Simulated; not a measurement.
# Cs2Pd2Cl6, r2SCAN: a self-consistent calculation at fixed positions

Program: an electronic-structure code (development build), plane waves with its own PAW datasets. The cell is a known structure type with other elements put in, at an estimated volume. It was generated, and needn't be a real material.

## Input

Lengths are in Å, energies in eV and positions fractional. Keys for the starting density, mixing and convergence are left out.

```yaml
crystal:
  lattice:
    - [0.0, 5.24938968, 5.24938968]
    - [5.24938968, 0.0, 5.24938968]
    - [5.24938968, 5.24938968, 0.0]
  atoms:
    - { symbol: Cs, position: [0.25, 0.25, 0.25] }
    - { symbol: Cs, position: [0.75, 0.75, 0.75] }
    - { symbol: Pd, position: [0.0, 0.0, 0.0] }
    - { symbol: Pd, position: [0.5, 0.5, 0.5] }
    - { symbol: Cl, position: [0.76, 0.24, 0.24] }
    - { symbol: Cl, position: [0.24, 0.76, 0.76] }
    - { symbol: Cl, position: [0.24, 0.76, 0.24] }
    - { symbol: Cl, position: [0.76, 0.24, 0.76] }
    - { symbol: Cl, position: [0.24, 0.24, 0.76] }
    - { symbol: Cl, position: [0.76, 0.76, 0.24] }
kpoints:
  mp_grid: { grid: [3, 3, 3], shift: [0.0, 0.0, 0.0] }
magnetization:
  spin_polarized: false
scf:
  occupations: { method: fermi_dirac }
  lower_state_search: "off"
hamiltonian:
  pseudopotentials: { kind: paw }
  xc: r2scan
basis:
  ecutwfc: 500
```

## Result

- Free energy: -31857.3592 eV per cell, -3185.7359 eV per atom (its zero depends on the PAW datasets)
- Energy extrapolated to zero smearing: -31857.3117 eV per cell
- Valence electrons: 96
- k-points at the start of the run: 4
- Spin: not polarised

Electrons near each atom are the smooth valence density's integral over a sphere (radii in Å: Cs 1.40, Pd 1.40, Cl 1.28). The spheres may overlap, only waves up to 11 Å⁻¹ are summed, and the values aren't ionic charges.

| Atom | Electrons |
|---|---|
| Cs 1 | 6.67 |
| Cs 2 | 6.67 |
| Pd 3 | 16.99 |
| Pd 4 | 16.79 |
| Cl 5 | 6.17 |
| Cl 6 | 6.17 |
| Cl 7 | 6.17 |
| Cl 8 | 6.17 |
| Cl 9 | 6.17 |
| Cl 10 | 6.17 |

Long-wave Fourier components of the smooth valence density, as its integral over the cell times exp(-iG·r), in electrons:

| h k l | d, Å | Re | Im |
|---|---|---|---|
| 0 1 0 | 6.061 | 2.21 | 0.00 |
| 1 0 0 | 6.061 | 2.21 | 0.00 |
| 1 1 1 | 6.061 | 2.21 | 0.00 |
| 0 0 1 | 6.061 | 2.21 | 0.00 |
| 0 1 1 | 5.249 | 29.8 | 0.00 |
| 1 0 1 | 5.249 | 29.8 | 0.00 |
| 1 1 0 | 5.249 | 29.8 | 0.00 |
| 1 2 1 | 3.712 | 26.0 | 0.00 |
| 1 -1 0 | 3.712 | 26.0 | 0.00 |
| 2 1 1 | 3.712 | 26.0 | 0.00 |
| 0 1 -1 | 3.712 | 26.0 | 0.00 |
| 1 0 -1 | 3.712 | 26.0 | 0.00 |
| 1 1 2 | 3.712 | 26.0 | 0.00 |
| 1 2 2 | 3.166 | -0.55 | 0.00 |

This state isn't known to be the ground state.
